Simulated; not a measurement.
# Bi4I4S4, PBE: a self-consistent calculation at fixed positions

Program: an electronic-structure code (development build), plane waves with its own PAW datasets. The cell matches entry 1535800 of the Crystallography Open Database, at 1.029 times its volume per atom.

## Input

Lengths are in Å, energies in eV and positions fractional. Keys for the starting density, mixing and convergence are left out.

```yaml
crystal:
  lattice:
    - [8.542203, 0.0, 0.0]
    - [0.0, 10.248625, 0.0]
    - [0.0, 0.0, 4.180227]
  atoms:
    - { symbol: Bi, position: [0.13, 0.127, 0.25] }
    - { symbol: Bi, position: [0.87, 0.873, 0.75] }
    - { symbol: Bi, position: [0.63, 0.373, 0.25] }
    - { symbol: Bi, position: [0.37, 0.627, 0.75] }
    - { symbol: I, position: [0.48, 0.82, 0.25] }
    - { symbol: I, position: [0.52, 0.18, 0.75] }
    - { symbol: I, position: [0.98, 0.68, 0.25] }
    - { symbol: I, position: [0.02, 0.32, 0.75] }
    - { symbol: S, position: [0.825, 0.04, 0.25] }
    - { symbol: S, position: [0.175, 0.96, 0.75] }
    - { symbol: S, position: [0.325, 0.46, 0.25] }
    - { symbol: S, position: [0.675, 0.54, 0.75] }
kpoints:
  mp_grid: { grid: [2, 2, 4], shift: [0.0, 0.5, 0.0] }
magnetization:
  spin_polarized: false
scf:
  occupations: { method: fermi_dirac, width: 0.0368 }
  lower_state_search: "off"
hamiltonian:
  pseudopotentials: { kind: paw }
  xc: pbe
basis:
  ecutwfc: 420
```

## Result

- Free energy: -83249.8696 eV per cell, -6937.4891 eV per atom (its zero depends on the PAW datasets)
- Energy extrapolated to zero smearing: -83249.8696 eV per cell
- Valence electrons: 152
- k-points at the start of the run: 6
- Spin: not polarised

Electrons near each atom are the smooth valence density's integral over a sphere (radii in Å: Bi 1.40, I 1.40, S 1.32). The spheres may overlap, only waves up to 11 Å⁻¹ are summed, and the values aren't ionic charges.

| Atom | Electrons |
|---|---|
| Bi 1 | 12.65 |
| Bi 2 | 12.65 |
| Bi 3 | 12.65 |
| Bi 4 | 12.65 |
| I 5 | 15.11 |
| I 6 | 15.11 |
| I 7 | 15.11 |
| I 8 | 15.11 |
| S 9 | 5.23 |
| S 10 | 5.23 |
| S 11 | 5.23 |
| S 12 | 5.23 |

Long-wave Fourier components of the smooth valence density, as its integral over the cell times exp(-iG·r), in electrons:

| h k l | d, Å | Re | Im |
|---|---|---|---|
| 1 1 0 | 6.562 | 7.85 | 0.00 |
| 1 -1 0 | 6.562 | 7.85 | 0.00 |
| 0 2 0 | 5.124 | -20.7 | 0.00 |
| 1 2 0 | 4.394 | -18.7 | 0.00 |
| 1 -2 0 | 4.394 | 18.7 | 0.00 |
| 2 0 0 | 4.271 | 37.8 | 0.00 |
| 2 1 0 | 3.942 | -36.4 | 0.00 |
| 2 -1 0 | 3.942 | 36.4 | 0.00 |
| 0 1 1 | 3.871 | 12.5 | 0.00 |
| 0 1 -1 | 3.871 | -12.5 | 0.00 |
| 1 1 1 | 3.526 | -9.43 | 0.00 |
| 1 1 -1 | 3.526 | 9.43 | 0.00 |
| 1 -1 1 | 3.526 | -9.43 | 0.00 |
| 1 -1 -1 | 3.526 | 9.43 | 0.00 |

This state isn't known to be the ground state.
